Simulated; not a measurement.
# Be7Li4, PBEsol: a self-consistent calculation at fixed positions

Program: an electronic-structure code (development build), plane waves with its own PAW datasets. The cell is a crystal's, with a point defect. It was generated, and needn't be a real material.

## Input

Lengths are in Å, energies in eV and positions fractional. Keys for the starting density, mixing and convergence are left out.

```yaml
crystal:
  lattice:
    - [4.47079, -0.011923, 0.006991]
    - [-0.012501, 4.719278, -0.007444]
    - [1.206323, -0.010646, 4.737225]
  atoms:
    - { symbol: Be, position: [0.682212, 0.397541, 0.412635] }
    - { symbol: Be, position: [0.807874, 0.877223, 0.124536] }
    - { symbol: Be, position: [0.311391, 0.600214, 0.61948] }
    - { symbol: Be, position: [0.177363, 0.120526, 0.899758] }
    - { symbol: Li, position: [0.239313, 0.527661, 0.093398] }
    - { symbol: Li, position: [0.251661, 0.036476, 0.407849] }
    - { symbol: Li, position: [0.763515, 0.464505, 0.911763] }
    - { symbol: Li, position: [0.751611, 0.972716, 0.586528] }
    - { symbol: Be, position: [0.548857, 0.686526, 0.291894] }
    - { symbol: Be, position: [0.04002, 0.814874, 0.78209] }
    - { symbol: Be, position: [0.442889, 0.308828, 0.701468] }
kpoints:
  mp_grid: { grid: [4, 4, 4], shift: [0.0, 0.0, 0.5] }
magnetization:
  spin_polarized: false
scf:
  occupations: { method: cold, width: 0.2436 }
  lower_state_search: "off"
hamiltonian:
  pseudopotentials: { kind: paw }
  xc: pbesol
basis:
  ecutwfc: 420
```

## Result

- Free energy: -1428.8801 eV per cell, -129.8982 eV per atom (its zero depends on the PAW datasets)
- Energy extrapolated to zero smearing: -1428.8841 eV per cell
- Valence electrons: 26
- k-points at the start of the run: 32
- Spin: not polarised

Electrons near each atom are the smooth valence density's integral over a sphere (radii in Å: Be 1.31, Li 1.40). The spheres may overlap, only waves up to 11 Å⁻¹ are summed, and the values aren't ionic charges.

| Atom | Electrons |
|---|---|
| Be 1 | 2.53 |
| Be 2 | 2.52 |
| Be 3 | 2.91 |
| Be 4 | 2.44 |
| Li 5 | 3.34 |
| Li 6 | 3.33 |
| Li 7 | 3.42 |
| Li 8 | 3.41 |
| Be 9 | 2.86 |
| Be 10 | 2.73 |
| Be 11 | 2.99 |

Long-wave Fourier components of the smooth valence density, as its integral over the cell times exp(-iG·r), in electrons:

| h k l | d, Å | Re | Im |
|---|---|---|---|
| 0 0 1 | 4.735 | -0.61 | 1.28 |
| 0 1 0 | 4.719 | -0.68 | 1.00 |
| 1 0 0 | 4.331 | -0.90 | -0.34 |
| 1 0 1 | 3.683 | 0.91 | 0.87 |
| 0 1 -1 | 3.348 | -5.48 | 0.09 |
| 0 1 1 | 3.337 | -3.46 | 0.43 |
| 1 -1 0 | 3.198 | 1.95 | -0.70 |
| 1 1 0 | 3.184 | 1.02 | 0.75 |
| 1 -1 1 | 2.912 | 0.41 | -0.19 |
| 1 1 1 | 2.895 | -1.39 | 0.61 |
| 1 0 -1 | 2.861 | 3.55 | -0.60 |
| 1 -1 -1 | 2.448 | -1.40 | 0.07 |
| 1 1 -1 | 2.446 | 0.88 | -0.48 |
| 0 0 2 | 2.368 | 2.41 | 0.07 |

This state isn't known to be the ground state.
